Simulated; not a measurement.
# Pb2Ti2O6, r2SCAN +U: a self-consistent calculation at fixed positions

Program: an electronic-structure code (development build), plane waves with its own PAW datasets. The cell matches entry 9011193 of the Crystallography Open Database, at 0.977 times its volume per atom.

## Input

Lengths are in Å, energies in eV and positions fractional. Keys for the starting density, mixing and convergence are left out.

```yaml
crystal:
  lattice:
    - [3.93947392, 0.0, 0.0]
    - [0.0, 7.87894783, 0.0]
    - [0.0, 0.0, 3.93947392]
  atoms:
    - { symbol: Pb, position: [0.0, 0.0, 0.0] }
    - { symbol: Pb, position: [0.0, 0.5, 0.0] }
    - { symbol: Ti, position: [0.5, 0.25, 0.5] }
    - { symbol: Ti, position: [0.5, 0.75, 0.5] }
    - { symbol: O, position: [0.5, 0.25, 0.0] }
    - { symbol: O, position: [0.5, 0.75, 0.0] }
    - { symbol: O, position: [0.5, 0.0, 0.5] }
    - { symbol: O, position: [0.5, 0.5, 0.5] }
    - { symbol: O, position: [0.0, 0.25, 0.5] }
    - { symbol: O, position: [0.0, 0.75, 0.5] }
kpoints:
  mp_grid: { grid: [5, 3, 5], shift: [0.0, 0.5, 0.0] }
magnetization:
  spin_polarized: true
scf:
  occupations: { method: gaussian, width: 0.019 }
hamiltonian:
  pseudopotentials: { kind: paw }
  xc: r2scan
  hubbard:
    projectors: all-electron-ortho-atomic
    sites: [{ species: Ti, l: d, u: 4.89, j: 0.96 }]
basis:
  ecutwfc: 500
```

## Result

- Free energy: -32265.0590 eV per cell, -3226.5059 eV per atom (its zero depends on the PAW datasets)
- Energy extrapolated to zero smearing: -32265.0590 eV per cell
- Valence electrons: 88
- k-points at the start of the run: 12
- Spin: collinear, with every site's spin moment under 0.01 μB

Electrons near each atom are the smooth valence density's integral over a sphere (radii in Å: Pb 1.40, Ti 1.40, O 0.95). The spheres may overlap, only waves up to 11 Å⁻¹ are summed, and the values aren't ionic charges.

| Atom | Electrons |
|---|---|
| Pb 1 | 11.77 |
| Pb 2 | 11.77 |
| Ti 3 | 11.74 |
| Ti 4 | 11.74 |
| O 5 | 5.76 |
| O 6 | 5.76 |
| O 7 | 5.76 |
| O 8 | 5.76 |
| O 9 | 5.76 |
| O 10 | 5.76 |

Long-wave Fourier components of the smooth valence density, as its integral over the cell times exp(-iG·r), in electrons:

| h k l | d, Å | Re | Im |
|---|---|---|---|
| 0 0 1 | 3.939 | -8.56 | 0.00 |
| 1 0 0 | 3.939 | -8.56 | 0.00 |
| 0 2 0 | 3.939 | -8.56 | 0.00 |
| 1 0 1 | 2.786 | 18.4 | 0.00 |
| 1 0 -1 | 2.786 | 18.4 | 0.00 |
| 0 2 1 | 2.786 | 18.4 | 0.00 |
| 0 2 -1 | 2.786 | 18.4 | 0.00 |
| 1 2 0 | 2.786 | 18.4 | 0.00 |
| 1 -2 0 | 2.786 | 18.4 | 0.00 |
| 1 2 1 | 2.275 | 21.2 | 0.00 |
| 1 2 -1 | 2.275 | 21.2 | 0.00 |
| 1 -2 1 | 2.275 | 21.2 | 0.00 |
| 1 -2 -1 | 2.275 | 21.2 | 0.00 |
| 0 0 2 | 1.970 | 35.6 | 0.00 |

This state isn't known to be the ground state.
